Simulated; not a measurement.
# Sr2F2V2Sb2, PBE +U with spin-orbit coupling: a self-consistent calculation at fixed positions

Program: an electronic-structure code (development build), plane waves with its own PAW datasets. The cell is a known structure type with other elements put in, at an estimated volume. It was generated, and needn't be a real material.

## Input

Lengths are in Å, energies in eV and positions fractional. Keys for the starting density, mixing and convergence are left out.

```yaml
crystal:
  lattice:
    - [4.207492, 0.0, 0.0]
    - [0.0, 4.207492, 0.0]
    - [0.0, 0.0, 9.404674]
  atoms:
    - { symbol: Sr, position: [0.25, 0.25, 0.3424] }
    - { symbol: Sr, position: [0.75, 0.75, 0.6576] }
    - { symbol: F, position: [0.25, 0.75, 0.5] }
    - { symbol: F, position: [0.75, 0.25, 0.5] }
    - { symbol: V, position: [0.25, 0.75, 0.0], spin: 2, spin_axis: [0.0, 0.0, 1.0] }
    - { symbol: V, position: [0.75, 0.25, 0.0], spin: -2, spin_axis: [0.0, 0.0, 1.0] }
    - { symbol: Sb, position: [0.75, 0.75, 0.1642] }
    - { symbol: Sb, position: [0.25, 0.25, 0.8358] }
kpoints:
  mp_grid: { grid: [4, 4, 2], shift: [0.5, 0.5, 0.0] }
magnetization:
  noncollinear: true
  spin_orbit: true
scf:
  occupations: { method: fermi_dirac, width: 0.0399 }
hamiltonian:
  pseudopotentials: { kind: paw_fr }
  xc: pbe
  hubbard:
    projectors: all-electron-ortho-atomic
    sites: [{ species: V, l: d, u: 7.73, j: 0.56 }]
basis:
  ecutwfc: 420
```

## Result

- Free energy: -27503.9497 eV per cell, -3437.9937 eV per atom (its zero depends on the PAW datasets)
- Energy extrapolated to zero smearing: -27503.9497 eV per cell
- Valence electrons: 90
- k-points at the start of the run: 32 (the crystal's symmetry wasn't imposed)
- Spin: spinor wavefunctions
- Total spin moment of the cell: about (0.0, 0.3, 0.0) μB

Electrons near each atom are the smooth valence density's integral over a sphere (radii in Å: Sr 1.40, F 0.96, V 1.40, Sb 1.40). The spheres may overlap, only waves up to 11 Å⁻¹ are summed, and the values aren't ionic charges. The spin moments are the program's own, under a smooth weight round each atom that overlaps its neighbours', so an atom can show some of a neighbour's spin and they needn't add up to the total.

| Atom | Electrons | Spin moment (x, y, z), μB |
|---|---|---|
| Sr 1 | 8.01 | 0.00, 0.00, 0.00 |
| Sr 2 | 8.01 | 0.00, 0.00, 0.00 |
| F 3 | 6.70 | 0.00, 0.00, 0.00 |
| F 4 | 6.70 | 0.00, 0.00, 0.00 |
| V 5 | 12.16 | 0.00, 0.13, 2.24 |
| V 6 | 12.16 | 0.00, 0.13, -2.24 |
| Sb 7 | 13.60 | 0.00, 0.00, 0.02 |
| Sb 8 | 13.60 | 0.00, 0.00, -0.02 |

Eigenvalues of the Hubbard occupation matrices (spin and orbital together):

- V 5 3d: 0.05 0.06 0.07 0.11 0.12 0.13 0.14 0.97 0.97 0.98
- V 6 3d: 0.05 0.06 0.07 0.11 0.12 0.13 0.14 0.97 0.97 0.98

Long-wave Fourier components of the smooth valence density, as its integral over the cell times exp(-iG·r), in electrons:

| h k l | d, Å | Re | Im |
|---|---|---|---|
| 0 0 1 | 9.405 | 15.4 | 0.00 |
| 0 0 2 | 4.702 | 17.1 | 0.00 |
| 0 1 1 | 3.841 | 8.57 | -0.04 |
| 0 1 -1 | 3.841 | -8.57 | 0.04 |
| 1 0 1 | 3.841 | 8.57 | 0.00 |
| 1 0 -1 | 3.841 | -8.57 | 0.00 |
| 0 1 2 | 3.136 | 25.4 | -0.07 |
| 0 1 -2 | 3.136 | -25.4 | 0.07 |
| 1 0 2 | 3.136 | 25.3 | 0.00 |
| 1 0 -2 | 3.136 | -25.3 | 0.00 |
| 0 0 3 | 3.135 | -3.12 | 0.00 |
| 1 1 0 | 2.975 | 0.63 | -0.11 |
| 1 -1 0 | 2.975 | -0.63 | -0.11 |
| 1 1 1 | 2.837 | 1.26 | -0.08 |

This state isn't known to be the ground state.
